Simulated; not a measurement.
# Ga4S5, PBE: a self-consistent calculation at fixed positions

Program: an electronic-structure code (development build), plane waves with its own PAW datasets. The cell is a crystal's, with a point defect. It was generated, and needn't be a real material.

## Input

Lengths are in Å, energies in eV and positions fractional. Keys for the starting density, mixing and convergence are left out.

```yaml
crystal:
  lattice:
    - [0.02674, 6.61295, -0.01566]
    - [5.685662, -3.283254, 0.032966]
    - [3.701958, 0.029906, -6.109405]
  atoms:
    - { symbol: Ga, position: [0.453586, 0.084609, 0.881091] }
    - { symbol: Ga, position: [0.62544, 0.075822, 0.3698] }
    - { symbol: Ga, position: [0.125069, 0.391624, 0.880273] }
    - { symbol: Ga, position: [0.261505, 0.404192, 0.383552] }
    - { symbol: S, position: [0.918463, 0.008188, 0.500004] }
    - { symbol: S, position: [0.262998, 0.678442, 0.50448] }
    - { symbol: S, position: [0.420526, 0.666634, 0.011432] }
    - { symbol: S, position: [0.746705, 0.348483, 0.992435] }
    - { symbol: S, position: [0.600376, 0.349579, 0.492224] }
kpoints:
  mp_grid: { grid: [4, 4, 3], shift: [0.5, 0.5, 0.5] }
magnetization:
  spin_polarized: false
scf:
  occupations: { method: fermi_dirac, width: 0.0128 }
  lower_state_search: "off"
hamiltonian:
  pseudopotentials: { kind: paw }
  xc: pbe
basis:
  ecutwfc: 420
```

## Result

- Free energy: -19646.6206 eV per cell, -2182.9578 eV per atom (its zero depends on the PAW datasets)
- Energy extrapolated to zero smearing: -19646.6206 eV per cell
- Valence electrons: 82
- k-points at the start of the run: 24
- Spin: not polarised

Electrons near each atom are the smooth valence density's integral over a sphere (radii in Å: Ga 1.40, S 1.32). The spheres may overlap, only waves up to 11 Å⁻¹ are summed, and the values aren't ionic charges.

| Atom | Electrons |
|---|---|
| Ga 1 | 11.98 |
| Ga 2 | 12.26 |
| Ga 3 | 11.91 |
| Ga 4 | 12.26 |
| S 5 | 5.34 |
| S 6 | 5.43 |
| S 7 | 5.34 |
| S 8 | 5.34 |
| S 9 | 5.29 |

Long-wave Fourier components of the smooth valence density, as its integral over the cell times exp(-iG·r), in electrons:

| h k l | d, Å | Re | Im |
|---|---|---|---|
| 0 0 1 | 6.126 | -4.52 | -0.62 |
| 1 0 0 | 5.488 | -15.7 | -11.6 |
| 1 -1 0 | 5.466 | -16.0 | 17.3 |
| 0 1 1 | 5.411 | -3.28 | -1.44 |
| 0 1 0 | 4.887 | -3.07 | -23.3 |
| 1 0 1 | 4.855 | 5.59 | 1.40 |
| 1 -1 -1 | 4.812 | -13.8 | -1.99 |
| 1 -1 1 | 3.602 | -0.65 | -7.32 |
| 1 0 -1 | 3.597 | -4.69 | -7.30 |
| 0 1 2 | 3.541 | 17.2 | 0.61 |
| 2 -1 0 | 3.306 | 29.8 | 3.51 |
| 1 1 1 | 3.305 | -1.74 | -24.2 |
| 1 -2 -1 | 3.282 | -2.78 | -25.0 |
| 0 1 -1 | 3.118 | -3.00 | -0.55 |

This state isn't known to be the ground state.
